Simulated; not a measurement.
# Mn2In2Ni4, a composed functional: a self-consistent calculation at fixed positions

Program: an electronic-structure code (development build), plane waves with its own PAW datasets. The cell is strained, with displaced atoms. It was generated, and needn't be a real material.

## Input

Lengths are in Å, energies in eV and positions fractional. Keys for the starting density, mixing and convergence are left out.

```yaml
crystal:
  lattice:
    - [-3.082825, -0.020567, 2.860301]
    - [3.273586, -0.010476, 3.051063]
    - [0.010092, 6.203162, -0.031043]
  atoms:
    - { symbol: Mn, position: [0.034786, 0.955688, 0.489206] }
    - { symbol: Mn, position: [0.514525, 0.505444, 0.009334] }
    - { symbol: In, position: [0.980706, 0.974734, 0.969255] }
    - { symbol: In, position: [0.490004, 0.487342, 0.493387] }
    - { symbol: Ni, position: [0.980269, 0.463213, 0.217398] }
    - { symbol: Ni, position: [0.492846, 0.972052, 0.743062] }
    - { symbol: Ni, position: [0.023518, 0.466746, 0.743962] }
    - { symbol: Ni, position: [0.509203, 0.985298, 0.250617] }
kpoints:
  mp_grid: { grid: [4, 4, 3], shift: [0.5, 0.0, 0.5] }
magnetization:
  spin_polarized: false
scf:
  occupations: { method: cold, width: 0.0714 }
  lower_state_search: "off"
hamiltonian:
  pseudopotentials: { kind: paw }
  xc: { exchange: { pbe: 0.19, rpbe: 0.81 }, correlation: vwn5 }
basis:
  ecutwfc: 420
```

## Result

- Free energy: -42675.5367 eV per cell, -5334.4421 eV per atom (its zero depends on the PAW datasets)
- Energy extrapolated to zero smearing: -42675.5313 eV per cell
- Valence electrons: 128
- k-points at the start of the run: 24
- Spin: not polarised

Electrons near each atom are the smooth valence density's integral over a sphere (radii in Å: Mn 1.40, In 1.40, Ni 1.38). The spheres may overlap, only waves up to 11 Å⁻¹ are summed, and the values aren't ionic charges.

| Atom | Electrons |
|---|---|
| Mn 1 | 14.34 |
| Mn 2 | 14.42 |
| In 3 | 11.76 |
| In 4 | 11.69 |
| Ni 5 | 17.65 |
| Ni 6 | 17.69 |
| Ni 7 | 17.65 |
| Ni 8 | 17.63 |

Long-wave Fourier components of the smooth valence density, as its integral over the cell times exp(-iG·r), in electrons:

| h k l | d, Å | Re | Im |
|---|---|---|---|
| 0 0 1 | 6.203 | 1.79 | 0.30 |
| 0 1 0 | 4.463 | -0.12 | 2.00 |
| 1 0 0 | 4.194 | -0.54 | -1.15 |
| 0 1 -1 | 3.632 | -6.90 | -2.82 |
| 0 1 1 | 3.614 | -9.96 | 0.02 |
| 1 0 -1 | 3.490 | -7.48 | 3.38 |
| 1 0 1 | 3.459 | 2.68 | 7.66 |
| 1 -1 0 | 3.174 | -18.7 | 4.14 |
| 0 0 2 | 3.101 | -18.2 | -3.92 |
| 1 1 0 | 2.951 | -17.9 | -6.58 |
| 1 -1 -1 | 2.829 | 2.81 | 3.77 |
| 1 -1 1 | 2.821 | -3.82 | 4.45 |
| 1 1 -1 | 2.676 | -0.16 | -0.70 |
| 1 1 1 | 2.654 | -3.32 | -2.64 |

This state isn't known to be the ground state.
